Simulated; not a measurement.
# SbRhMn, a composed functional: a self-consistent calculation at fixed positions

Program: an electronic-structure code (development build), plane waves with its own PAW datasets. The cell is strained, with displaced atoms. It was generated, and needn't be a real material.

## Input

Lengths are in Å, energies in eV and positions fractional. Keys for the starting density, mixing and convergence are left out.

```yaml
crystal:
  lattice:
    - [-0.024364, 2.997475, 3.061132]
    - [2.963316, -0.037598, 3.074366]
    - [2.923318, 2.970712, 0.002399]
  atoms:
    - { symbol: Sb, position: [0.019914, 0.993264, 0.986662] }
    - { symbol: Rh, position: [0.256247, 0.244628, 0.232764], spin: 1.0 }
    - { symbol: Mn, position: [0.504109, 0.498544, 0.502238], spin: -4.5 }
kpoints:
  mp_grid: { grid: [3, 3, 3], shift: [0, 0, 0] }
magnetization:
  spin_polarized: true
scf:
  occupations: { method: gaussian, width: 0.011 }
hamiltonian:
  pseudopotentials: { kind: paw }
  xc:
    exchange: pbe
    correlation: pbe
    exx: [{ coeff: 0.203, omega: 0.453 }, { coeff: 0.134 }]
basis:
  ecutwfc: 420
```

## Result

The hybrid ran on the mesh above. Its free energy and density were then corrected to a 5×5×5 mesh, by adding the change that a PBE run showed between the two meshes.

- Free energy: -16791.1943 eV per cell, -5597.0648 eV per atom (its zero depends on the PAW datasets)
- Valence electrons: 47
- k-points at the start of the run: 14
- Spin: collinear
- Total spin moment of the cell: about -4.6 μB

Electrons near each atom are the smooth valence density's integral over a sphere (radii in Å: Sb 1.40, Rh 1.40, Mn 1.40). The spheres may overlap, only waves up to 11 Å⁻¹ are summed, and the values aren't ionic charges. The spin moments are the program's own, from other spheres that don't overlap.

| Atom | Electrons | Spin moment, μB |
|---|---|---|
| Sb 1 | 13.33 | 0.04 |
| Rh 2 | 16.73 | -0.19 |
| Mn 3 | 14.21 | -4.12 |

Long-wave Fourier components of the smooth valence density, as its integral over the cell times exp(-iG·r), in electrons:

| h k l | d, Å | Re | Im |
|---|---|---|---|
| 0 1 0 | 3.508 | -0.87 | -11.8 |
| 1 0 0 | 3.488 | -1.82 | -13.0 |
| 1 1 1 | 3.449 | -2.54 | 12.2 |
| 0 0 1 | 3.445 | -0.02 | -10.9 |
| 1 1 0 | 3.067 | 8.47 | -0.87 |
| 1 0 1 | 3.002 | 8.41 | -1.53 |
| 0 1 1 | 2.955 | 8.34 | -0.47 |
| 0 1 -1 | 2.149 | 21.8 | -0.62 |
| 2 1 1 | 2.142 | 21.7 | -0.77 |
| 1 2 1 | 2.133 | 21.6 | 1.10 |
| 1 -1 0 | 2.129 | 21.5 | -1.86 |
| 1 0 -1 | 2.122 | 21.3 | -2.46 |
| 1 1 2 | 2.084 | 20.9 | 1.65 |
| 1 2 0 | 1.847 | -1.83 | 5.60 |

This state isn't known to be the ground state.
